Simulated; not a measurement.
# Au7K4Ge2, PBE: a self-consistent calculation at fixed positions

Program: an electronic-structure code (development build), plane waves with its own PAW datasets. The cell is strained, with displaced atoms. It was generated, and needn't be a real material.

## Input

Lengths are in Å, energies in eV and positions fractional. Keys for the starting density, mixing and convergence are left out.

```yaml
crystal:
  lattice:
    - [6.348984, -0.00062, -0.002611]
    - [-3.175029, 5.498258, 0.070715]
    - [-0.003431, -3.548981, 9.079409]
  atoms:
    - { symbol: Au, position: [0.976073, 0.97889, 0.028556] }
    - { symbol: K, position: [0.221848, 0.364159, 0.571448] }
    - { symbol: K, position: [0.821195, 0.601796, 0.451529] }
    - { symbol: Au, position: [0.742966, 0.916404, 0.778869] }
    - { symbol: Au, position: [0.781057, 0.576568, 0.756802] }
    - { symbol: Au, position: [0.202219, 0.954661, 0.76794] }
    - { symbol: Au, position: [0.195624, 0.981484, 0.235034] }
    - { symbol: Au, position: [0.801628, 0.999033, 0.236553] }
    - { symbol: Au, position: [0.259556, 0.453088, 0.23084] }
    - { symbol: Ge, position: [0.488838, 0.901564, 0.350839] }
    - { symbol: Ge, position: [0.49422, 0.082508, 0.651626] }
    - { symbol: K, position: [0.327263, 0.63582, 0.925538] }
    - { symbol: K, position: [0.732587, 0.481033, 0.091663] }
kpoints:
  mp_grid: { grid: [4, 4, 2], shift: [0.0, 0.5, 0.0] }
magnetization:
  spin_polarized: false
scf:
  occupations: { method: gaussian, width: 0.0141 }
  lower_state_search: "off"
hamiltonian:
  pseudopotentials: { kind: paw }
  xc: pbe
basis:
  ecutwfc: 420
```

## Result

- Free energy: -106784.4508 eV per cell, -8214.1885 eV per atom (its zero depends on the PAW datasets)
- Energy extrapolated to zero smearing: -106784.4505 eV per cell
- Valence electrons: 197
- k-points at the start of the run: 16
- Spin: not polarised

Electrons near each atom are the smooth valence density's integral over a sphere (radii in Å: Au 1.40, K 1.40, Ge 1.40). The spheres may overlap, only waves up to 11 Å⁻¹ are summed, and the values aren't ionic charges.

| Atom | Electrons |
|---|---|
| Au 1 | 18.30 |
| K 2 | 7.86 |
| K 3 | 7.86 |
| Au 4 | 18.19 |
| Au 5 | 18.31 |
| Au 6 | 18.23 |
| Au 7 | 18.12 |
| Au 8 | 18.38 |
| Au 9 | 17.97 |
| Ge 10 | 13.50 |
| Ge 11 | 13.41 |
| K 12 | 7.88 |
| K 13 | 7.91 |

Long-wave Fourier components of the smooth valence density, as the integral over the cell of the density times exp(-iG·r), in electrons:

| h k l | d, Å | Re | Im |
|---|---|---|---|
| 0 0 1 | 9.123 | 12.4 | -2.89 |
| 1 -1 0 | 5.405 | 25.3 | -4.36 |
| 1 0 0 | 5.402 | 8.52 | 1.84 |
| 0 1 -1 | 5.363 | 18.8 | 10.9 |
| 0 1 0 | 5.146 | 45.9 | 23.8 |
| 1 0 -1 | 5.080 | 43.6 | 10.1 |
| 1 -1 1 | 5.079 | 53.7 | -1.17 |
| 0 0 2 | 4.562 | -66.0 | -6.32 |
| 1 -1 -1 | 4.314 | -7.07 | 7.72 |
| 1 0 1 | 4.311 | 3.01 | -3.12 |
| 0 1 -2 | 4.233 | -5.90 | -12.9 |
| 0 1 1 | 3.929 | -2.64 | 4.76 |
| 1 0 -2 | 3.856 | 9.97 | 8.56 |
| 1 -1 2 | 3.854 | -12.7 | -6.51 |

This state isn't known to be the ground state.
